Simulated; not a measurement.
# O5NaB, a composed functional: a self-consistent calculation at fixed positions

Program: an electronic-structure code (development build), plane waves with its own PAW datasets. The system is an isolated atom, molecule or cluster in a periodic box.

## Input

Lengths are in Å, energies in eV and positions fractional. Keys for the starting density, mixing and convergence are left out.

```yaml
crystal:
  lattice:
    - [13.37878, 0.0, 0.0]
    - [0.0, 13.19927, 0.0]
    - [0.0, 0.0, 14.021262]
  atoms:
    - { symbol: O, position: [0.401705471, 0.370235514, 0.401113133] }
    - { symbol: O, position: [0.365267878, 0.548692679, 0.401987347] }
    - { symbol: O, position: [0.385760106, 0.458164134, 0.651469402] }
    - { symbol: Na, position: [0.486996714, 0.482244837, 0.518397839] }
    - { symbol: B, position: [0.379931382, 0.460394456, 0.348530598] }
    - { symbol: O, position: [0.634732122, 0.382011168, 0.522404826] }
    - { symbol: O, position: [0.58169641, 0.629764486, 0.526872367] }
kpoints:
  mp_grid: { grid: [1, 1, 1], shift: [0.0, 0.0, 0.0] }
magnetization:
  spin_polarized: false
scf:
  occupations: { method: gaussian, width: 0.0928 }
  lower_state_search: "off"
hamiltonian:
  pseudopotentials: { kind: paw }
  xc:
    exchange: { pbe: { weight: 1.0, kappa: 0.795, mu: 0.2484 } }
    correlation: pbe
basis:
  ecutwfc: 420
```

## Result

- Free energy: -4473.8334 eV per cell, -639.1191 eV per atom (its zero depends on the PAW datasets)
- Energy extrapolated to zero smearing: -4473.6763 eV per cell
- Valence electrons: 42
- k-points at the start of the run: 1
- Spin: not polarised

Electrons near each atom are the smooth valence density's integral over a sphere (radii in Å: O 0.95, Na 1.40, B 1.15). The spheres may overlap, only waves up to 11 Å⁻¹ are summed, and the values aren't ionic charges.

| Atom | Electrons |
|---|---|
| O 1 | 5.53 |
| O 2 | 5.56 |
| O 3 | 5.11 |
| Na 4 | 8.32 |
| B 5 | 3.78 |
| O 6 | 5.10 |
| O 7 | 5.10 |

Long-wave Fourier components of the smooth valence density, as its integral over the cell times exp(-iG·r), in electrons:

| h k l | d, Å | Re | Im |
|---|---|---|---|
| 0 0 1 | 14.021 | -35.3 | -1.34 |
| 1 0 0 | 13.379 | -33.0 | -6.98 |
| 0 1 0 | 13.199 | -35.1 | -5.38 |
| 1 0 1 | 9.679 | 24.2 | 3.71 |
| 1 0 -1 | 9.679 | 31.8 | 2.61 |
| 0 1 1 | 9.611 | 28.4 | 4.57 |
| 0 1 -1 | 9.611 | 30.0 | 3.31 |
| 1 1 0 | 9.396 | 25.9 | 11.1 |
| 1 -1 0 | 9.396 | 29.4 | 3.62 |
| 1 1 1 | 7.806 | -18.8 | -6.35 |
| 1 1 -1 | 7.806 | -26.0 | -6.78 |
| 1 -1 1 | 7.806 | -22.5 | -1.52 |
| 1 -1 -1 | 7.806 | -26.1 | -1.09 |
| 0 0 2 | 7.011 | 20.1 | 2.45 |

This state isn't known to be the ground state.
